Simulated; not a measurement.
# CBe4, a composed functional: a self-consistent calculation at fixed positions

Program: an electronic-structure code (development build), plane waves with its own PAW datasets. The system is an isolated atom, molecule or cluster in a periodic box.

## Input

Lengths are in Å, energies in eV and positions fractional. Keys for the starting density, mixing and convergence are left out.

```yaml
crystal:
  lattice:
    - [9.379499, 0.0, 0.0]
    - [0.0, 9.379499, 0.0]
    - [0.0, 0.0, 9.379499]
  atoms:
    - { symbol: C, position: [0.5, 0.5, 0.5] }
    - { symbol: Be, position: [0.617472684, 0.382527316, 0.617472684] }
    - { symbol: Be, position: [0.617472684, 0.617472684, 0.617472684] }
    - { symbol: Be, position: [0.382527316, 0.382527316, 0.617472684] }
    - { symbol: Be, position: [0.617472684, 0.617472684, 0.382527316] }
kpoints:
  mp_grid: { grid: [1, 1, 1], shift: [0.0, 0.0, 0.0] }
magnetization:
  spin_polarized: false
scf:
  occupations: { method: fermi_dirac, width: 0.0156 }
  lower_state_search: "off"
hamiltonian:
  pseudopotentials: { kind: paw }
  xc: { exchange: b88, correlation: pbe }
basis:
  ecutwfc: 420
```

## Result

- Free energy: -612.0586 eV per cell, -122.4117 eV per atom (its zero depends on the PAW datasets)
- Energy extrapolated to zero smearing: -612.0504 eV per cell
- Valence electrons: 12
- k-points at the start of the run: 1
- Spin: not polarised

Electrons near each atom are the smooth valence density's integral over a sphere (radii in Å: C 1.06, Be 1.31). The spheres may overlap, only waves up to 11 Å⁻¹ are summed, and the values aren't ionic charges.

| Atom | Electrons |
|---|---|
| C 1 | 3.59 |
| Be 2 | 1.56 |
| Be 3 | 1.56 |
| Be 4 | 1.43 |
| Be 5 | 1.43 |

Long-wave Fourier components of the smooth valence density, as its integral over the cell times exp(-iG·r), in electrons:

| h k l | d, Å | Re | Im |
|---|---|---|---|
| 0 0 1 | 9.380 | -8.93 | 2.29 |
| 0 1 0 | 9.380 | -8.79 | 0.00 |
| 1 0 0 | 9.380 | -8.93 | 2.29 |
| 0 1 1 | 6.632 | 8.25 | -1.65 |
| 0 1 -1 | 6.632 | 5.50 | 1.20 |
| 1 0 1 | 6.632 | 6.94 | -3.13 |
| 1 0 -1 | 6.632 | 6.93 | 0.00 |
| 1 1 0 | 6.632 | 5.50 | -1.20 |
| 1 -1 0 | 6.632 | 8.25 | -1.65 |
| 1 1 1 | 5.415 | -5.54 | 1.95 |
| 1 1 -1 | 5.415 | -3.83 | 0.00 |
| 1 -1 1 | 5.415 | -5.54 | 1.95 |
| 1 -1 -1 | 5.415 | -7.46 | 0.00 |
| 0 0 2 | 4.690 | 3.93 | -2.01 |

This state isn't known to be the ground state.
